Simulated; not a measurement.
# Ba2Yb4Ni2O10, PBE: a self-consistent calculation at fixed positions

Program: an electronic-structure code (development build), plane waves with its own PAW datasets. The cell is a slab in vacuum. It was generated, and needn't be a real material.

## Input

Lengths are in Å, energies in eV and positions fractional. Keys for the starting density, mixing and convergence are left out.

```yaml
crystal:
  lattice:
    - [5.699815, 0.0, 0.0]
    - [2.810902, -5.822479, 0.0]
    - [0.0, 0.0, 19.241862]
  atoms:
    - { symbol: Ba, position: [0.415563, 0.208529, 0.172954] }
    - { symbol: Ba, position: [0.309157, 0.401256, 0.355566] }
    - { symbol: Yb, position: [0.185354, 0.626994, 0.022883] }
    - { symbol: Yb, position: [0.092107, 0.831904, 0.19534] }
    - { symbol: Yb, position: [0.729602, 0.555967, 0.123032] }
    - { symbol: Yb, position: [0.613128, 0.779651, 0.307182] }
    - { symbol: Ni, position: [0.963734, 0.083456, 0.070516] }
    - { symbol: Ni, position: [0.852813, 0.313644, 0.243713] }
    - { symbol: O, position: [0.341094, 0.816577, 0.099539] }
    - { symbol: O, position: [0.218065, 0.030337, 0.288457] }
    - { symbol: O, position: [0.844113, 0.833873, 0.105472] }
    - { symbol: O, position: [0.731258, 0.038188, 0.279088] }
    - { symbol: O, position: [0.571045, 0.361734, 0.038315] }
    - { symbol: O, position: [0.513272, 0.541072, 0.23388] }
    - { symbol: O, position: [0.04516, 0.364138, 0.053619] }
    - { symbol: O, position: [0.962391, 0.558418, 0.232153] }
    - { symbol: O, position: [0.909637, 0.206091, 0.172394] }
    - { symbol: O, position: [0.79028, 0.371897, 0.348762] }
kpoints:
  mp_grid: { grid: [4, 3, 1], shift: [0.5, 0.5, 0.0] }
magnetization:
  spin_polarized: false
scf:
  occupations: { method: fermi_dirac }
  lower_state_search: "off"
hamiltonian:
  pseudopotentials: { kind: paw }
  xc: pbe
basis:
  ecutwfc: 420
```

## Result

- Free energy: -84441.5748 eV per cell, -4691.1986 eV per atom (its zero depends on the PAW datasets)
- Energy extrapolated to zero smearing: -84441.1102 eV per cell
- Valence electrons: 212
- k-points at the start of the run: 6
- Spin: not polarised

Electrons near each atom are the smooth valence density's integral over a sphere (radii in Å: Ba 1.40, Yb 1.40, Ni 1.38, O 0.95). The spheres may overlap, only waves up to 11 Å⁻¹ are summed, and the values aren't ionic charges.

| Atom | Electrons |
|---|---|
| Ba 1 | 7.44 |
| Ba 2 | 7.34 |
| Yb 3 | 22.15 |
| Yb 4 | 22.21 |
| Yb 5 | 22.34 |
| Yb 6 | 22.26 |
| Ni 7 | 17.46 |
| Ni 8 | 19.50 |
| O 9 | 5.65 |
| O 10 | 5.57 |
| O 11 | 5.66 |
| O 12 | 5.60 |
| O 13 | 5.54 |
| O 14 | 5.68 |
| O 15 | 5.62 |
| O 16 | 5.66 |
| O 17 | 6.06 |
| O 18 | 5.51 |

Long-wave Fourier components of the smooth valence density, as its integral over the cell times exp(-iG·r), in electrons:

| h k l | d, Å | Re | Im |
|---|---|---|---|
| 0 0 1 | 19.242 | 74.6 | -151 |
| 0 0 2 | 9.621 | -40.3 | -57.1 |
| 0 0 3 | 6.414 | 13.6 | -5.80 |
| 0 1 0 | 5.822 | -20.6 | 19.6 |
| 0 1 1 | 5.573 | -0.47 | 16.9 |
| 0 1 -1 | 5.573 | -25.4 | 4.36 |
| 1 0 0 | 5.133 | 31.1 | 22.0 |
| 1 1 0 | 5.106 | 31.1 | -22.3 |
| 0 1 2 | 4.981 | -6.62 | 1.48 |
| 0 1 -2 | 4.981 | -19.9 | -5.53 |
| 1 0 1 | 4.960 | 60.6 | -23.8 |
| 1 0 -1 | 4.960 | 2.59 | 9.56 |
| 1 1 1 | 4.935 | 0.48 | -9.28 |
| 1 1 -1 | 4.935 | 59.2 | 22.2 |

This state isn't known to be the ground state.
